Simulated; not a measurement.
# Pd6Sb2S8, PBE: a self-consistent calculation at fixed positions

Program: an electronic-structure code (development build), plane waves with its own PAW datasets. The cell is a known structure type with other elements put in, then strained and with its atoms displaced. It was generated, and needn't be a real material.

## Input

Lengths are in Å, energies in eV and positions fractional. Keys for the starting density, mixing and convergence are left out.

```yaml
crystal:
  lattice:
    - [7.559657, -0.011151, 0.009698]
    - [-0.009689, 6.568526, 0.004715]
    - [0.008048, 0.004504, 6.277223]
  atoms:
    - { symbol: Pd, position: [0.005637, 0.163861, 0.482029] }
    - { symbol: Pd, position: [0.495846, 0.857174, 0.015269] }
    - { symbol: Pd, position: [0.24819, 0.317089, 0.995731] }
    - { symbol: Pd, position: [0.24173, 0.681206, 0.4982] }
    - { symbol: Pd, position: [0.748295, 0.334536, 0.008135] }
    - { symbol: Pd, position: [0.750459, 0.673442, 0.482353] }
    - { symbol: Sb, position: [0.996536, 0.791236, 0.995032] }
    - { symbol: Sb, position: [0.47863, 0.179452, 0.494355] }
    - { symbol: S, position: [0.003516, 0.822092, 0.347153] }
    - { symbol: S, position: [0.513388, 0.170437, 0.859482] }
    - { symbol: S, position: [0.005414, 0.148063, 0.878934] }
    - { symbol: S, position: [0.494936, 0.848567, 0.377438] }
    - { symbol: S, position: [0.241343, 0.323761, 0.376534] }
    - { symbol: S, position: [0.259299, 0.674243, 0.90247] }
    - { symbol: S, position: [0.740444, 0.335403, 0.377323] }
    - { symbol: S, position: [0.747778, 0.675271, 0.888421] }
kpoints:
  mp_grid: { grid: [3, 3, 3], shift: [0.0, 0.0, 0.0] }
magnetization:
  spin_polarized: false
scf:
  occupations: { method: fermi_dirac, width: 0.0454 }
  lower_state_search: "off"
hamiltonian:
  pseudopotentials: { kind: paw }
  xc: pbe
basis:
  ecutwfc: 420
```

## Result

- Free energy: -62019.9278 eV per cell, -3876.2455 eV per atom (its zero depends on the PAW datasets)
- Energy extrapolated to zero smearing: -62019.8829 eV per cell
- Valence electrons: 186
- k-points at the start of the run: 14
- Spin: not polarised

Electrons near each atom are the smooth valence density's integral over a sphere (radii in Å: Pd 1.40, Sb 1.40, S 1.32). The spheres may overlap, only waves up to 11 Å⁻¹ are summed, and the values aren't ionic charges.

| Atom | Electrons |
|---|---|
| Pd 1 | 17.49 |
| Pd 2 | 17.61 |
| Pd 3 | 17.46 |
| Pd 4 | 17.43 |
| Pd 5 | 17.49 |
| Pd 6 | 17.44 |
| Sb 7 | 13.74 |
| Sb 8 | 13.63 |
| S 9 | 5.78 |
| S 10 | 5.69 |
| S 11 | 5.48 |
| S 12 | 5.69 |
| S 13 | 5.83 |
| S 14 | 5.66 |
| S 15 | 5.62 |
| S 16 | 5.70 |

Long-wave Fourier components of the smooth valence density, as its integral over the cell times exp(-iG·r), in electrons:

| h k l | d, Å | Re | Im |
|---|---|---|---|
| 1 0 0 | 7.560 | 0.66 | -2.53 |
| 0 1 0 | 6.569 | -0.65 | 0.20 |
| 0 0 1 | 6.277 | 1.18 | -6.92 |
| 1 -1 0 | 4.965 | -1.85 | -1.97 |
| 1 1 0 | 4.951 | -5.95 | -5.21 |
| 1 0 1 | 4.835 | -4.75 | 1.54 |
| 1 0 -1 | 4.823 | -8.40 | 2.55 |
| 0 1 1 | 4.541 | 0.50 | -5.53 |
| 0 1 -1 | 4.535 | -1.97 | -5.11 |
| 1 -1 1 | 3.896 | -7.21 | -0.33 |
| 1 -1 -1 | 3.893 | -8.38 | -1.09 |
| 1 1 1 | 3.893 | -9.37 | 2.12 |
| 1 1 -1 | 3.882 | -2.56 | 0.55 |
| 2 0 0 | 3.780 | -6.95 | -0.26 |

This state isn't known to be the ground state.
